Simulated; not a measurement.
# V2Cu4O6, PBE +U: a self-consistent calculation at fixed positions

Program: an electronic-structure code (development build), plane waves with its own PAW datasets. The cell is a known structure type with other elements put in, at an estimated volume. It was generated, and needn't be a real material.

## Input

Lengths are in Å, energies in eV and positions fractional. Keys for the starting density, mixing and convergence are left out.

```yaml
crystal:
  lattice:
    - [9.60390224, 0.0, 0.0]
    - [0.0, 4.06276203, 0.0]
    - [0.0, 0.0, 3.26441837]
  atoms:
    - { symbol: V, position: [0.25, 0.25, 0.3432] }
    - { symbol: V, position: [0.75, 0.75, 0.6568] }
    - { symbol: Cu, position: [0.0843, 0.75, 0.8067] }
    - { symbol: Cu, position: [0.4157, 0.75, 0.8067] }
    - { symbol: Cu, position: [0.5843, 0.25, 0.1933] }
    - { symbol: Cu, position: [0.9157, 0.25, 0.1933] }
    - { symbol: O, position: [0.25, 0.75, 0.437] }
    - { symbol: O, position: [0.75, 0.25, 0.563] }
    - { symbol: O, position: [0.09, 0.25, 0.866] }
    - { symbol: O, position: [0.41, 0.25, 0.866] }
    - { symbol: O, position: [0.59, 0.75, 0.134] }
    - { symbol: O, position: [0.91, 0.75, 0.134] }
kpoints:
  mp_grid: { grid: [2, 5, 6], shift: [0.5, 0.0, 0.0] }
magnetization:
  spin_polarized: true
scf:
  occupations: { method: fermi_dirac }
hamiltonian:
  pseudopotentials: { kind: paw }
  xc: pbe
  hubbard:
    projectors: all-electron-ortho-atomic
    sites:
      - { species: Cu, l: d, u_eff: 4.59 }
      - { species: V, l: d, u_eff: 1.16 }
basis:
  ecutwfc: 420
```

## Result

- Free energy: -35722.4745 eV per cell, -2976.8729 eV per atom (its zero depends on the PAW datasets)
- Energy extrapolated to zero smearing: -35722.3883 eV per cell
- Valence electrons: 138
- k-points at the start of the run: 12
- Spin: collinear
- Total spin moment of the cell: about 2.0 μB

Electrons near each atom are the smooth valence density's integral over a sphere (radii in Å: V 1.40, Cu 1.40, O 0.95). The spheres may overlap, only waves up to 11 Å⁻¹ are summed, and the values aren't ionic charges. The spin moments are the program's own, from other spheres that don't overlap.

| Atom | Electrons | Spin moment, μB |
|---|---|---|
| V 1 | 12.11 | 1.70 |
| V 2 | 12.11 | 1.70 |
| Cu 3 | 18.86 | -0.35 |
| Cu 4 | 18.86 | -0.35 |
| Cu 5 | 18.86 | -0.35 |
| Cu 6 | 18.86 | -0.35 |
| O 7 | 5.69 | -0.14 |
| O 8 | 5.69 | -0.14 |
| O 9 | 5.66 | -0.16 |
| O 10 | 5.66 | -0.16 |
| O 11 | 5.66 | -0.16 |
| O 12 | 5.66 | -0.16 |

Long-wave Fourier components of the smooth valence density, as its integral over the cell times exp(-iG·r), in electrons:

| h k l | d, Å | Re | Im |
|---|---|---|---|
| 2 0 0 | 4.802 | 10.4 | 0.00 |
| 1 1 0 | 3.742 | 12.4 | 0.00 |
| 1 -1 0 | 3.742 | -12.4 | 0.00 |
| 0 0 1 | 3.264 | 15.2 | 0.00 |
| 1 0 1 | 3.091 | 17.6 | 0.00 |
| 1 0 -1 | 3.091 | -17.6 | 0.00 |
| 2 0 1 | 2.700 | 30.1 | 0.00 |
| 2 0 -1 | 2.700 | 30.1 | 0.00 |
| 0 1 1 | 2.545 | -47.7 | 0.00 |
| 0 1 -1 | 2.545 | 47.7 | 0.00 |
| 3 1 0 | 2.514 | 44.5 | 0.00 |
| 3 -1 0 | 2.514 | -44.5 | 0.00 |
| 1 1 1 | 2.460 | 4.63 | 0.00 |
| 1 1 -1 | 2.460 | 4.63 | 0.00 |

This state isn't known to be the ground state.
